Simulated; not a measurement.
# Na4Cu2As2, PBE: a self-consistent calculation at fixed positions

Program: an electronic-structure code (development build), plane waves with its own PAW datasets. The cell is a known structure type with other elements put in, at an estimated volume. It was generated, and needn't be a real material.

## Input

Lengths are in Å, energies in eV and positions fractional. Keys for the starting density, mixing and convergence are left out.

```yaml
crystal:
  lattice:
    - [4.416632, 3.49099, 0.0]
    - [4.416632, -3.49099, 0.0]
    - [0.0, 0.0, -5.307011]
  atoms:
    - { symbol: Na, position: [0.6873, 0.9699, 0.753] }
    - { symbol: Na, position: [0.3127, 0.0301, 0.253] }
    - { symbol: Na, position: [0.9699, 0.6873, 0.247] }
    - { symbol: Na, position: [0.0301, 0.3127, 0.747] }
    - { symbol: Cu, position: [0.4982, 0.4982, 0.0] }
    - { symbol: Cu, position: [0.5018, 0.5018, 0.5] }
    - { symbol: As, position: [0.2419, 0.7581, 0.75] }
    - { symbol: As, position: [0.7581, 0.2419, 0.25] }
kpoints:
  mp_grid: { grid: [4, 4, 4], shift: [0.0, 0.0, 0.5] }
magnetization:
  spin_polarized: false
scf:
  occupations: { method: gaussian, width: 0.0566 }
  lower_state_search: "off"
hamiltonian:
  pseudopotentials: { kind: paw }
  xc: pbe
basis:
  ecutwfc: 420
```

## Result

- Free energy: -28911.0859 eV per cell, -3613.8857 eV per atom (its zero depends on the PAW datasets)
- Energy extrapolated to zero smearing: -28911.0859 eV per cell
- Valence electrons: 104
- k-points at the start of the run: 14
- Spin: not polarised

Electrons near each atom are the smooth valence density's integral over a sphere (radii in Å: Na 1.40, Cu 1.40, As 1.40). The spheres may overlap, only waves up to 11 Å⁻¹ are summed, and the values aren't ionic charges.

| Atom | Electrons |
|---|---|
| Na 1 | 8.30 |
| Na 2 | 8.30 |
| Na 3 | 8.30 |
| Na 4 | 8.30 |
| Cu 5 | 18.78 |
| Cu 6 | 18.78 |
| As 7 | 14.30 |
| As 8 | 14.30 |

Long-wave Fourier components of the smooth valence density, as the integral over the cell of the density times exp(-iG·r), in electrons:

| h k l | d, Å | Re | Im |
|---|---|---|---|
| 0 1 0 | 5.478 | -23.9 | 0.00 |
| 1 0 0 | 5.478 | -23.9 | 0.00 |
| 1 1 0 | 4.417 | 41.4 | 0.00 |
| 0 1 1 | 3.812 | -12.6 | -0.06 |
| 0 1 -1 | 3.812 | 12.6 | -0.06 |
| 1 0 1 | 3.812 | 12.6 | -0.06 |
| 1 0 -1 | 3.812 | -12.6 | -0.06 |
| 1 -1 0 | 3.491 | 3.05 | 0.00 |
| 1 1 1 | 3.395 | 0.00 | 1.13 |
| 1 1 -1 | 3.395 | 0.00 | 1.13 |
| 1 -1 1 | 2.917 | -23.7 | 0.00 |
| 1 -1 -1 | 2.917 | 23.7 | 0.00 |
| 0 2 0 | 2.739 | 12.0 | 0.00 |
| 2 0 0 | 2.739 | 12.0 | 0.00 |

This state isn't known to be the ground state.
